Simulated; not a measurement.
# Ca4OSb2, PBE: a self-consistent calculation at fixed positions

Program: an electronic-structure code (development build), plane waves with its own PAW datasets. The cell is strained, with displaced atoms. It was generated, and needn't be a real material.

## Input

Lengths are in Å, energies in eV and positions fractional. Keys for the starting density, mixing and convergence are left out.

```yaml
crystal:
  lattice:
    - [0.030723, 4.765731, -0.093657]
    - [4.760174, 0.030723, 0.074819]
    - [2.264735, 2.561852, -8.318952]
  atoms:
    - { symbol: Ca, position: [0.503279, 0.995692, 0.001456] }
    - { symbol: Ca, position: [0.999025, 0.516999, 0.998869] }
    - { symbol: Ca, position: [0.335619, 0.323421, 0.338805] }
    - { symbol: Ca, position: [0.661026, 0.674745, 0.670234] }
    - { symbol: O, position: [0.491042, 0.493279, 0.003752] }
    - { symbol: Sb, position: [0.15348, 0.148089, 0.71815] }
    - { symbol: Sb, position: [0.872145, 0.857293, 0.275365] }
kpoints:
  mp_grid: { grid: [4, 4, 2], shift: [0.0, 0.5, 0.0] }
magnetization:
  spin_polarized: false
scf:
  occupations: { method: fermi_dirac }
  lower_state_search: "off"
hamiltonian:
  pseudopotentials: { kind: paw }
  xc: pbe
basis:
  ecutwfc: 420
```

## Result

- Free energy: -20812.6488 eV per cell, -2973.2355 eV per atom (its zero depends on the PAW datasets)
- Energy extrapolated to zero smearing: -20812.6486 eV per cell
- Valence electrons: 76
- k-points at the start of the run: 16
- Spin: not polarised

Electrons near each atom are the smooth valence density's integral over a sphere (radii in Å: Ca 1.40, O 0.95, Sb 1.40). The spheres may overlap, only waves up to 11 Å⁻¹ are summed, and the values aren't ionic charges.

| Atom | Electrons |
|---|---|
| Ca 1 | 8.53 |
| Ca 2 | 8.53 |
| Ca 3 | 8.34 |
| Ca 4 | 8.34 |
| O 5 | 5.61 |
| Sb 6 | 13.22 |
| Sb 7 | 13.22 |

Long-wave Fourier components of the smooth valence density, as its integral over the cell times exp(-iG·r), in electrons:

| h k l | d, Å | Re | Im |
|---|---|---|---|
| 0 0 1 | 8.302 | 9.82 | -0.01 |
| 1 0 1 | 4.627 | 2.93 | -0.67 |
| 0 1 0 | 4.613 | 2.44 | 0.48 |
| 0 1 1 | 4.536 | 2.41 | 1.00 |
| 1 0 0 | 4.531 | 1.82 | -1.40 |
| 0 0 2 | 4.151 | -8.48 | -0.75 |
| 1 0 2 | 3.683 | -10.3 | 0.45 |
| 0 1 -1 | 3.666 | -10.7 | 1.77 |
| 0 1 2 | 3.553 | -9.65 | -0.40 |
| 1 0 -1 | 3.541 | -10.0 | 1.94 |
| 1 1 1 | 3.390 | 24.4 | -0.69 |
| 1 -1 0 | 3.343 | 24.1 | -1.51 |
| 1 -1 1 | 3.156 | -17.4 | -0.09 |
| 1 1 2 | 3.144 | -15.0 | 1.19 |

This state isn't known to be the ground state.
